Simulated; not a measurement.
# Sb2, a composed functional: a self-consistent calculation at fixed positions

Program: an electronic-structure code (development build), plane waves with its own PAW datasets. The cell is a known structure type with other elements put in, at an estimated volume. It was generated, and needn't be a real material.

## Input

Lengths are in Å, energies in eV and positions fractional. Keys for the starting density, mixing and convergence are left out.

```yaml
crystal:
  lattice:
    - [3.408026, 0.0, 0.0]
    - [-1.704013, 2.951441, 0.0]
    - [0.0, 0.0, 5.43024]
  atoms:
    - { symbol: Sb, position: [0.33333, 0.66667, 0.25] }
    - { symbol: Sb, position: [0.66666, 0.33333, 0.75] }
kpoints:
  mp_grid: { grid: [6, 6, 4], shift: [0.0, 0.0, 0.0] }
magnetization:
  spin_polarized: false
scf:
  occupations: { method: fermi_dirac }
  lower_state_search: "off"
hamiltonian:
  pseudopotentials: { kind: paw }
  xc: { exchange: r2scan, correlation: pbesol }
basis:
  ecutwfc: 500
```

## Result

- Free energy: -13015.7998 eV per cell, -6507.8999 eV per atom (its zero depends on the PAW datasets)
- Energy extrapolated to zero smearing: -13015.7886 eV per cell
- Valence electrons: 30
- k-points at the start of the run: 21
- Spin: not polarised

Electrons near each atom are the smooth valence density's integral over a sphere (radii in Å: Sb 1.40). The spheres may overlap, only waves up to 11 Å⁻¹ are summed, and the values aren't ionic charges.

| Atom | Electrons |
|---|---|
| Sb 1 | 12.93 |
| Sb 2 | 12.93 |

Long-wave Fourier components of the smooth valence density, as its integral over the cell times exp(-iG·r), in electrons:

| h k l | d, Å | Re | Im |
|---|---|---|---|
| 0 1 0 | 2.951 | -8.69 | 0.00 |
| 1 0 0 | 2.951 | -8.69 | 0.00 |
| 1 -1 0 | 2.951 | -8.69 | 0.00 |
| 0 0 2 | 2.715 | -16.2 | 0.00 |
| 0 1 1 | 2.593 | 13.4 | 0.00 |
| 0 1 -1 | 2.593 | -13.4 | 0.00 |
| 1 0 1 | 2.593 | -13.4 | 0.00 |
| 1 0 -1 | 2.593 | 13.4 | 0.00 |
| 1 -1 1 | 2.593 | 13.4 | 0.00 |
| 1 -1 -1 | 2.593 | -13.4 | 0.00 |
| 0 1 2 | 1.998 | 5.83 | 0.00 |
| 0 1 -2 | 1.998 | 5.83 | 0.00 |
| 1 0 2 | 1.998 | 5.83 | 0.00 |
| 1 0 -2 | 1.998 | 5.83 | 0.00 |

This state isn't known to be the ground state.
